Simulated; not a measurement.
# Br4Se4, r2SCAN: a self-consistent calculation at fixed positions

Program: an electronic-structure code (development build), plane waves with its own PAW datasets. The cell is a known structure type with other elements put in, then strained and with its atoms displaced. It was generated, and needn't be a real material.

## Input

Lengths are in Å, energies in eV and positions fractional. Keys for the starting density, mixing and convergence are left out.

```yaml
crystal:
  lattice:
    - [-14.056798, -0.029519, -0.162934]
    - [0.024248, -3.471729, 2.698638]
    - [0.039102, 3.441015, 2.658887]
  atoms:
    - { symbol: Br, position: [0.848029, 0.944344, 0.047043] }
    - { symbol: Br, position: [0.169171, 0.057347, 0.93403] }
    - { symbol: Br, position: [0.668578, 0.400253, 0.59666] }
    - { symbol: Br, position: [0.338354, 0.578109, 0.474795] }
    - { symbol: Se, position: [0.959341, 0.200609, 0.41248] }
    - { symbol: Se, position: [0.046591, 0.404455, 0.183923] }
    - { symbol: Se, position: [0.543431, 0.674652, 0.923102] }
    - { symbol: Se, position: [0.451541, 0.875668, 0.662532] }
kpoints:
  mp_grid: { grid: [2, 4, 4], shift: [0.0, 0.0, 0.0] }
magnetization:
  spin_polarized: false
scf:
  occupations: { method: fermi_dirac }
  lower_state_search: "off"
hamiltonian:
  pseudopotentials: { kind: paw }
  xc: r2scan
basis:
  ecutwfc: 500
```

## Result

- Free energy: -33082.3160 eV per cell, -4135.2895 eV per atom (its zero depends on the PAW datasets)
- Energy extrapolated to zero smearing: -33082.3160 eV per cell
- Valence electrons: 92
- k-points at the start of the run: 20
- Spin: not polarised

Electrons near each atom are the smooth valence density's integral over a sphere (radii in Å: Br 1.40, Se 1.40). The spheres may overlap, only waves up to 11 Å⁻¹ are summed, and the values aren't ionic charges.

| Atom | Electrons |
|---|---|
| Br 1 | 6.11 |
| Br 2 | 6.06 |
| Br 3 | 6.03 |
| Br 4 | 6.35 |
| Se 5 | 15.59 |
| Se 6 | 15.53 |
| Se 7 | 15.27 |
| Se 8 | 15.63 |

Long-wave Fourier components of the smooth valence density, as its integral over the cell times exp(-iG·r), in electrons:

| h k l | d, Å | Re | Im |
|---|---|---|---|
| 1 0 0 | 14.054 | 0.43 | -1.24 |
| 2 0 0 | 7.027 | 38.6 | 0.51 |
| 3 0 0 | 4.685 | 0.99 | -0.91 |
| 0 1 0 | 4.258 | -2.56 | 0.40 |
| 0 0 1 | 4.210 | -0.70 | 0.81 |
| 1 -1 0 | 4.093 | -3.32 | 37.1 |
| 1 1 0 | 4.057 | 0.60 | -37.7 |
| 1 0 -1 | 4.057 | -1.70 | 35.2 |
| 1 0 1 | 4.010 | -2.09 | -32.6 |
| 2 -1 0 | 3.667 | 0.59 | 13.8 |
| 2 0 -1 | 3.646 | 0.54 | -14.1 |
| 2 1 0 | 3.616 | -5.94 | 15.8 |
| 2 0 1 | 3.579 | -2.03 | -19.4 |
| 4 0 0 | 3.513 | 12.0 | 1.20 |

This state isn't known to be the ground state.
